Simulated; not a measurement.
# C3Y6, PBE: a self-consistent calculation at fixed positions

Program: an electronic-structure code (development build), plane waves with its own PAW datasets. The cell is a slab in vacuum. It was generated, and needn't be a real material.

## Input

Lengths are in Å, energies in eV and positions fractional. Keys for the starting density, mixing and convergence are left out.

```yaml
crystal:
  lattice:
    - [3.774046, 0.0, 0.0]
    - [1.943854, 3.136622, 0.0]
    - [0.0, 0.0, 27.74104]
  atoms:
    - { symbol: C, position: [0.905558, 0.027934, 0.023209] }
    - { symbol: C, position: [0.588912, 0.728082, 0.232103] }
    - { symbol: C, position: [0.211465, 0.345703, 0.460145] }
    - { symbol: "Y", position: [0.933931, 0.016875, 0.199748] }
    - { symbol: "Y", position: [0.643957, 0.61138, 0.397433] }
    - { symbol: "Y", position: [0.307219, 0.322547, 0.624433] }
    - { symbol: "Y", position: [0.589489, 0.583016, 0.077332] }
    - { symbol: "Y", position: [0.248081, 0.331401, 0.29954] }
    - { symbol: "Y", position: [0.869219, 0.06598, 0.495086] }
kpoints:
  mp_grid: { grid: [6, 6, 1], shift: [0.0, 0.5, 0.0] }
magnetization:
  spin_polarized: false
scf:
  occupations: { method: fermi_dirac }
  lower_state_search: "off"
hamiltonian:
  pseudopotentials: { kind: paw }
  xc: pbe
basis:
  ecutwfc: 420
```

## Result

- Free energy: -23840.2128 eV per cell, -2648.9125 eV per atom (its zero depends on the PAW datasets)
- Energy extrapolated to zero smearing: -23840.0213 eV per cell
- Valence electrons: 78
- k-points at the start of the run: 18
- Spin: not polarised

Electrons near each atom are the smooth valence density's integral over a sphere (radii in Å: C 1.06, Y 1.40). The spheres may overlap, only waves up to 11 Å⁻¹ are summed, and the values aren't ionic charges.

| Atom | Electrons |
|---|---|
| C 1 | 3.21 |
| C 2 | 3.66 |
| C 3 | 3.67 |
| Y 4 | 9.11 |
| Y 5 | 8.87 |
| Y 6 | 8.72 |
| Y 7 | 8.87 |
| Y 8 | 8.83 |
| Y 9 | 9.06 |

Long-wave Fourier components of the smooth valence density, as its integral over the cell times exp(-iG·r), in electrons:

| h k l | d, Å | Re | Im |
|---|---|---|---|
| 0 0 1 | 27.741 | -17.1 | -30.5 |
| 0 0 2 | 13.870 | 5.84 | -8.52 |
| 0 0 3 | 9.247 | 0.96 | -1.73 |
| 0 0 4 | 6.935 | 3.08 | 0.20 |
| 0 0 5 | 5.548 | 3.28 | -20.8 |
| 0 0 6 | 4.623 | -1.61 | 1.13 |
| 0 0 7 | 3.963 | -16.9 | -9.49 |
| 0 0 8 | 3.468 | 1.88 | 2.92 |
| 1 1 0 | 3.260 | 3.11 | -0.50 |
| 1 1 1 | 3.237 | 1.41 | -8.52 |
| 1 1 -1 | 3.237 | 14.0 | -2.49 |
| 1 0 0 | 3.208 | -0.54 | 3.37 |
| 1 0 1 | 3.187 | 4.30 | 4.58 |
| 1 0 -1 | 3.187 | -6.77 | 5.38 |

This state isn't known to be the ground state.
